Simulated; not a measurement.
# PrRh3B2, PBE: a self-consistent calculation at fixed positions

Program: an electronic-structure code (development build), plane waves with its own PAW datasets. The cell is strained, with displaced atoms. It was generated, and needn't be a real material.

## Input

Lengths are in Å, energies in eV and positions fractional. Keys for the starting density, mixing and convergence are left out.

```yaml
crystal:
  lattice:
    - [2.716024, 4.669984, -0.002862]
    - [-2.613568, 4.610831, 0.031955]
    - [-0.019794, 0.009549, 3.113435]
  atoms:
    - { symbol: Pr, position: [0.998968, 0.002238, 0.000511] }
    - { symbol: Rh, position: [0.520372, 0.486848, 0.48542] }
    - { symbol: Rh, position: [0.493426, 0.014491, 0.513025] }
    - { symbol: Rh, position: [0.001786, 0.483876, 0.491437] }
    - { symbol: B, position: [0.326814, 0.354103, 0.989628] }
    - { symbol: B, position: [0.673744, 0.66247, 0.00423] }
kpoints:
  mp_grid: { grid: [4, 4, 6], shift: [0.0, 0.5, 0.5] }
magnetization:
  spin_polarized: false
scf:
  occupations: { method: fermi_dirac }
  lower_state_search: "off"
hamiltonian:
  pseudopotentials: { kind: paw }
  xc: pbe
basis:
  ecutwfc: 420
```

## Result

- Free energy: -26458.3675 eV per cell, -4409.7279 eV per atom (its zero depends on the PAW datasets)
- Energy extrapolated to zero smearing: -26458.1672 eV per cell
- Valence electrons: 70
- k-points at the start of the run: 48
- Spin: not polarised

Electrons near each atom are the smooth valence density's integral over a sphere (radii in Å: Pr 1.40, Rh 1.40, B 1.15). The spheres may overlap, only waves up to 11 Å⁻¹ are summed, and the values aren't ionic charges.

| Atom | Electrons |
|---|---|
| Pr 1 | 10.60 |
| Rh 2 | 16.79 |
| Rh 3 | 16.71 |
| Rh 4 | 16.79 |
| B 5 | 3.11 |
| B 6 | 3.07 |

Long-wave Fourier components of the smooth valence density, as the integral over the cell of the density times exp(-iG·r), in electrons:

| h k l | d, Å | Re | Im |
|---|---|---|---|
| 1 0 0 | 4.666 | -6.87 | 1.11 |
| 1 1 0 | 4.639 | -6.96 | -1.15 |
| 0 1 0 | 4.577 | -7.36 | -3.80 |
| 0 0 1 | 3.113 | -24.2 | -0.67 |
| 2 1 0 | 2.701 | -2.73 | 0.70 |
| 1 -1 0 | 2.664 | -3.02 | -1.97 |
| 1 2 0 | 2.650 | -3.04 | 2.45 |
| 1 0 -1 | 2.599 | 12.4 | -0.21 |
| 1 1 1 | 2.593 | 12.5 | -0.34 |
| 0 1 1 | 2.591 | 12.5 | 4.65 |
| 1 0 1 | 2.580 | 12.7 | -1.12 |
| 1 1 -1 | 2.578 | 12.8 | 1.96 |
| 0 1 -1 | 2.557 | 12.2 | 0.46 |
| 2 0 0 | 2.333 | 27.0 | -1.52 |

This state isn't known to be the ground state. Spin polarisation was switched off, and a magnetic state may lie much lower.
